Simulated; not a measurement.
# MnNi, PBEsol: a self-consistent calculation at fixed positions

Program: an electronic-structure code (development build), plane waves with its own PAW datasets. The cell is a known structure type with other elements put in, at an estimated volume. It was generated, and needn't be a real material.

## Input

Lengths are in Å, energies in eV and positions fractional. Keys for the starting density, mixing and convergence are left out.

```yaml
crystal:
  lattice:
    - [2.66658914, 0.0, 0.0]
    - [0.0, 2.66658914, 0.0]
    - [0.0, 0.0, 3.77112653]
  atoms:
    - { symbol: Mn, position: [0.0, 0.0, 0.0], spin: 4.46, spin_axis: [0.0, 0.0, 1.0] }
    - { symbol: Ni, position: [0.5, 0.5, 0.5], spin: 1.98, spin_axis: [0.86603, 0.0, -0.5] }
kpoints:
  mp_grid: { grid: [7, 7, 5], shift: [0.5, 0.5, 0.5] }
magnetization:
  noncollinear: true
  spin_orbit: false
scf:
  occupations: { method: fermi_dirac }
hamiltonian:
  pseudopotentials: { kind: paw }
  xc: pbesol
basis:
  ecutwfc: 420
```

## Result

The moments were held by a constraint that the input above leaves out: spin_locking {"lock_directions": true}.

- Free energy: -9673.1642 eV per cell, -4836.5821 eV per atom (its zero depends on the PAW datasets)
- Energy extrapolated to zero smearing: -9673.1137 eV per cell
- Valence electrons: 33
- k-points at the start of the run: 30
- Spin: spinor wavefunctions
- Total spin moment of the cell: about (0.0, 0.0, 3.5) μB

Electrons near each atom are the smooth valence density's integral over a sphere (radii in Å: Mn 1.40, Ni 1.38). The spheres may overlap, only waves up to 11 Å⁻¹ are summed, and the values aren't ionic charges. The spin moments are the program's own, under a smooth weight round each atom that overlaps its neighbours', so an atom can show some of a neighbour's spin and they needn't add up to the total.

| Atom | Electrons | Spin moment (x, y, z), μB |
|---|---|---|
| Mn 1 | 14.38 | 0.00, 0.00, 3.26 |
| Ni 2 | 17.64 | 0.00, 0.00, 0.06 |

Long-wave Fourier components of the smooth valence density, as its integral over the cell times exp(-iG·r), in electrons:

| h k l | d, Å | Re | Im |
|---|---|---|---|
| 0 0 1 | 3.771 | -3.26 | 0.00 |
| 0 1 0 | 2.667 | -3.21 | 0.00 |
| 1 0 0 | 2.667 | -3.21 | 0.00 |
| 0 1 1 | 2.177 | 19.2 | 0.00 |
| 0 1 -1 | 2.177 | 19.2 | 0.00 |
| 1 0 1 | 2.177 | 19.2 | 0.00 |
| 1 0 -1 | 2.177 | 19.2 | 0.00 |
| 0 0 2 | 1.886 | 16.9 | 0.00 |
| 1 1 0 | 1.886 | 17.0 | 0.00 |
| 1 -1 0 | 1.886 | 17.0 | 0.00 |
| 1 1 1 | 1.687 | -2.72 | 0.00 |
| 1 1 -1 | 1.687 | -2.72 | 0.00 |
| 1 -1 1 | 1.687 | -2.72 | 0.00 |
| 1 -1 -1 | 1.687 | -2.72 | 0.00 |
